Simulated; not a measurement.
# Cu2As2O7, PBEsol: a self-consistent calculation at fixed positions

Program: an electronic-structure code (development build), plane waves with its own PAW datasets. The cell is a slab in vacuum. It was generated, and needn't be a real material.

## Input

Lengths are in Å, energies in eV and positions fractional. Keys for the starting density, mixing and convergence are left out.

```yaml
crystal:
  lattice:
    - [5.599494, 0.0, 0.0]
    - [-1.969715, -6.330769, 0.0]
    - [0.0, 0.0, 20.10017865]
  atoms:
    - { symbol: Cu, position: [0.707221, 0.196084, 0.45880361] }
    - { symbol: Cu, position: [0.36128, 0.40397, 0.53812285] }
    - { symbol: As, position: [0.256971, 0.876386, 0.56072636] }
    - { symbol: As, position: [0.805263, 0.714087, 0.43544109] }
    - { symbol: O, position: [0.029208, 0.799031, 0.49865083] }
    - { symbol: O, position: [0.442591, 0.125512, 0.53074499] }
    - { symbol: O, position: [0.619869, 0.467041, 0.47039598] }
    - { symbol: O, position: [0.069955, 0.306689, 0.4379094] }
    - { symbol: O, position: [0.605245, 0.881248, 0.42288181] }
    - { symbol: O, position: [0.981498, 0.279259, 0.55970533] }
    - { symbol: O, position: [0.442074, 0.715938, 0.57711819] }
kpoints:
  mp_grid: { grid: [4, 3, 1], shift: [0.5, 0.5, 0.0] }
magnetization:
  spin_polarized: false
scf:
  occupations: { method: cold, width: 0.0146 }
  lower_state_search: "off"
hamiltonian:
  pseudopotentials: { kind: paw }
  xc: pbesol
efield:
  axis: 3
  dipole_correction: true
basis:
  ecutwfc: 420
```

## Result

- Free energy: -26713.2752 eV per cell, -2428.4796 eV per atom (its zero depends on the PAW datasets)
- Energy extrapolated to zero smearing: -26713.2752 eV per cell
- Valence electrons: 110
- k-points at the start of the run: 6
- Spin: not polarised

Electrons near each atom are the smooth valence density's integral over a sphere (radii in Å: Cu 1.40, As 1.40, O 0.95). The spheres may overlap, only waves up to 11 Å⁻¹ are summed, and the values aren't ionic charges.

| Atom | Electrons |
|---|---|
| Cu 1 | 18.49 |
| Cu 2 | 18.46 |
| As 3 | 15.30 |
| As 4 | 14.99 |
| O 5 | 5.79 |
| O 6 | 5.65 |
| O 7 | 5.66 |
| O 8 | 5.26 |
| O 9 | 5.53 |
| O 10 | 5.24 |
| O 11 | 5.60 |

Long-wave Fourier components of the smooth valence density, as its integral over the cell times exp(-iG·r), in electrons:

| h k l | d, Å | Re | Im |
|---|---|---|---|
| 0 0 1 | 20.100 | -103 | -0.78 |
| 0 0 2 | 10.050 | 84.2 | 1.26 |
| 0 0 3 | 6.700 | -57.3 | -1.28 |
| 0 1 0 | 6.331 | -2.02 | -5.62 |
| 0 1 1 | 6.038 | 1.95 | 6.09 |
| 0 1 -1 | 6.038 | 2.75 | 7.38 |
| 0 1 2 | 5.357 | -2.39 | -8.32 |
| 0 1 -2 | 5.357 | -4.01 | -10.8 |
| 1 0 0 | 5.347 | -14.5 | 3.19 |
| 1 0 1 | 5.167 | 32.7 | -6.74 |
| 1 0 -1 | 5.167 | -5.14 | 0.99 |
| 0 0 4 | 5.025 | 28.0 | 0.79 |
| 1 -1 0 | 4.858 | -0.51 | -2.77 |
| 1 -1 1 | 4.722 | 0.30 | 2.61 |

This state isn't known to be the ground state.
